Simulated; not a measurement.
# Ni2Ti2F6, PBE +U: a self-consistent calculation at fixed positions

Program: an electronic-structure code (development build), plane waves with its own PAW datasets. The cell is a known structure type with other elements put in, at an estimated volume. It was generated, and needn't be a real material.

## Input

Lengths are in Å, energies in eV and positions fractional. Keys for the starting density, mixing and convergence are left out.

```yaml
crystal:
  lattice:
    - [2.49728004, -1.74018403, -4.45623551]
    - [0.0, 3.04377961, -4.45623551]
    - [3.33361266, 1.74018403, 4.45623551]
  atoms:
    - { symbol: Ni, position: [0.353, 0.353, 0.059], spin: 2.0 }
    - { symbol: Ni, position: [0.647, 0.647, 0.941], spin: 2.0 }
    - { symbol: Ti, position: [0.142, 0.142, 0.426], spin: 1.0 }
    - { symbol: Ti, position: [0.858, 0.858, 0.574], spin: 1.0 }
    - { symbol: F, position: [0.555, 0.945, 0.75], spin: 0.0 }
    - { symbol: F, position: [0.25, 0.555, 0.75], spin: 0.0 }
    - { symbol: F, position: [0.945, 0.25, 0.75], spin: 0.0 }
    - { symbol: F, position: [0.445, 0.055, 0.25], spin: 0.0 }
    - { symbol: F, position: [0.75, 0.445, 0.25], spin: 0.0 }
    - { symbol: F, position: [0.055, 0.75, 0.25], spin: 0.0 }
kpoints:
  mp_grid: { grid: [4, 4, 4], shift: [0.0, 0.0, 0.0] }
magnetization:
  spin_polarized: true
scf:
  occupations: { method: gaussian, width: 0.0819 }
hamiltonian:
  pseudopotentials: { kind: paw }
  xc: pbe
  hubbard:
    projectors: atomic
    sites: [{ species: Ti, l: d, u: 6.17, j: 0.67 }]
    double_counting: amf
basis:
  ecutwfc: 420
```

## Result

- Free energy: -21534.6271 eV per cell, -2153.4627 eV per atom (its zero depends on the PAW datasets)
- Energy extrapolated to zero smearing: -21534.5970 eV per cell
- Valence electrons: 102
- k-points at the start of the run: 36 (the crystal's symmetry wasn't imposed)
- Spin: collinear
- Total spin moment of the cell: about 2.2 μB

Electrons near each atom are the smooth valence density's integral over a sphere (radii in Å: Ni 1.38, Ti 1.40, F 0.96). The spheres may overlap, only waves up to 11 Å⁻¹ are summed, and the values aren't ionic charges. The spin moments are the program's own, from other spheres that don't overlap.

| Atom | Electrons | Spin moment, μB |
|---|---|---|
| Ni 1 | 17.33 | 1.04 |
| Ni 2 | 17.33 | 1.04 |
| Ti 3 | 10.93 | 0.00 |
| Ti 4 | 10.93 | 0.00 |
| F 5 | 6.74 | 0.02 |
| F 6 | 6.74 | 0.02 |
| F 7 | 6.74 | 0.03 |
| F 8 | 6.74 | 0.02 |
| F 9 | 6.74 | 0.03 |
| F 10 | 6.74 | 0.02 |

Long-wave Fourier components of the smooth valence density, as its integral over the cell times exp(-iG·r), in electrons:

| h k l | d, Å | Re | Im |
|---|---|---|---|
| 0 0 1 | 4.929 | 12.6 | 0.00 |
| 1 0 0 | 4.456 | -7.32 | 0.00 |
| 0 1 0 | 4.456 | -7.31 | 0.00 |
| 1 1 -1 | 4.456 | -7.32 | 0.00 |
| 1 0 -1 | 3.950 | -15.9 | 0.00 |
| 0 1 -1 | 3.950 | -15.9 | 0.00 |
| 1 1 0 | 3.950 | -15.9 | 0.00 |
| 1 0 1 | 2.899 | -32.5 | 0.00 |
| 0 1 1 | 2.899 | -32.5 | 0.00 |
| 1 1 -2 | 2.899 | -32.5 | 0.00 |
| 1 -1 0 | 2.698 | 24.4 | 0.00 |
| 2 1 -1 | 2.698 | 24.4 | 0.00 |
| 1 2 -1 | 2.698 | 24.5 | 0.00 |
| 1 1 1 | 2.499 | -0.90 | 0.00 |

This state isn't known to be the ground state.
